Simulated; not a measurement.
# ZrCs2Cl6, a composed functional: a self-consistent calculation at fixed positions

Program: an electronic-structure code (development build), plane waves with its own PAW datasets. The cell is strained, with displaced atoms. It was generated, and needn't be a real material.

## Input

Lengths are in Å, energies in eV and positions fractional. Keys for the starting density, mixing and convergence are left out.

```yaml
crystal:
  lattice:
    - [-0.081664, 5.396013, 5.425992]
    - [5.217554, -0.139289, 5.483617]
    - [5.046683, 5.282767, 0.031582]
  atoms:
    - { symbol: Zr, position: [0.990419, 0.017468, 0.964467] }
    - { symbol: Cs, position: [0.226202, 0.270478, 0.267648] }
    - { symbol: Cs, position: [0.755663, 0.799229, 0.721862] }
    - { symbol: Cl, position: [0.793375, 0.223561, 0.261924] }
    - { symbol: Cl, position: [0.277539, 0.722008, 0.228859] }
    - { symbol: Cl, position: [0.248207, 0.779064, 0.729838] }
    - { symbol: Cl, position: [0.739855, 0.26877, 0.772333] }
    - { symbol: Cl, position: [0.228585, 0.245217, 0.814765] }
    - { symbol: Cl, position: [0.738664, 0.763509, 0.246186] }
kpoints:
  mp_grid: { grid: [3, 3, 3], shift: [0.0, 0.0, 0.5] }
magnetization:
  spin_polarized: false
scf:
  occupations: { method: gaussian, width: 0.0643 }
  lower_state_search: "off"
hamiltonian:
  pseudopotentials: { kind: paw }
  xc: { exchange: { pbe: 0.65, b88: 0.35 }, correlation: lda }
basis:
  ecutwfc: 420
```

## Result

- Free energy: -22330.1267 eV per cell, -2481.1252 eV per atom (its zero depends on the PAW datasets)
- Energy extrapolated to zero smearing: -22330.1267 eV per cell
- Valence electrons: 72
- k-points at the start of the run: 14
- Spin: not polarised

Electrons near each atom are the smooth valence density's integral over a sphere (radii in Å: Zr 1.40, Cs 1.40, Cl 1.28). The spheres may overlap, only waves up to 11 Å⁻¹ are summed, and the values aren't ionic charges.

| Atom | Electrons |
|---|---|
| Zr 1 | 9.70 |
| Cs 2 | 6.70 |
| Cs 3 | 6.69 |
| Cl 4 | 6.23 |
| Cl 5 | 6.19 |
| Cl 6 | 6.24 |
| Cl 7 | 6.25 |
| Cl 8 | 6.22 |
| Cl 9 | 6.19 |

Long-wave Fourier components of the smooth valence density, as the integral over the cell of the density times exp(-iG·r), in electrons:

| h k l | d, Å | Re | Im |
|---|---|---|---|
| 0 1 0 | 6.306 | 11.8 | -1.29 |
| 1 0 0 | 6.215 | 11.4 | 0.46 |
| 1 1 1 | 6.086 | 8.47 | 1.65 |
| 0 0 1 | 6.036 | 10.3 | 1.21 |
| 1 1 0 | 5.438 | 8.60 | -1.25 |
| 1 0 1 | 5.404 | 7.35 | -0.06 |
| 0 1 1 | 5.168 | 7.62 | 0.90 |
| 0 1 -1 | 3.841 | 5.97 | -6.65 |
| 1 -1 0 | 3.827 | 7.13 | 6.74 |
| 2 1 1 | 3.825 | 6.01 | -0.20 |
| 1 2 1 | 3.778 | 5.83 | -0.03 |
| 1 0 -1 | 3.716 | 6.67 | -2.57 |
| 1 1 2 | 3.649 | 5.42 | 0.45 |
| 1 -1 1 | 3.301 | 11.1 | 1.70 |

This state isn't known to be the ground state.
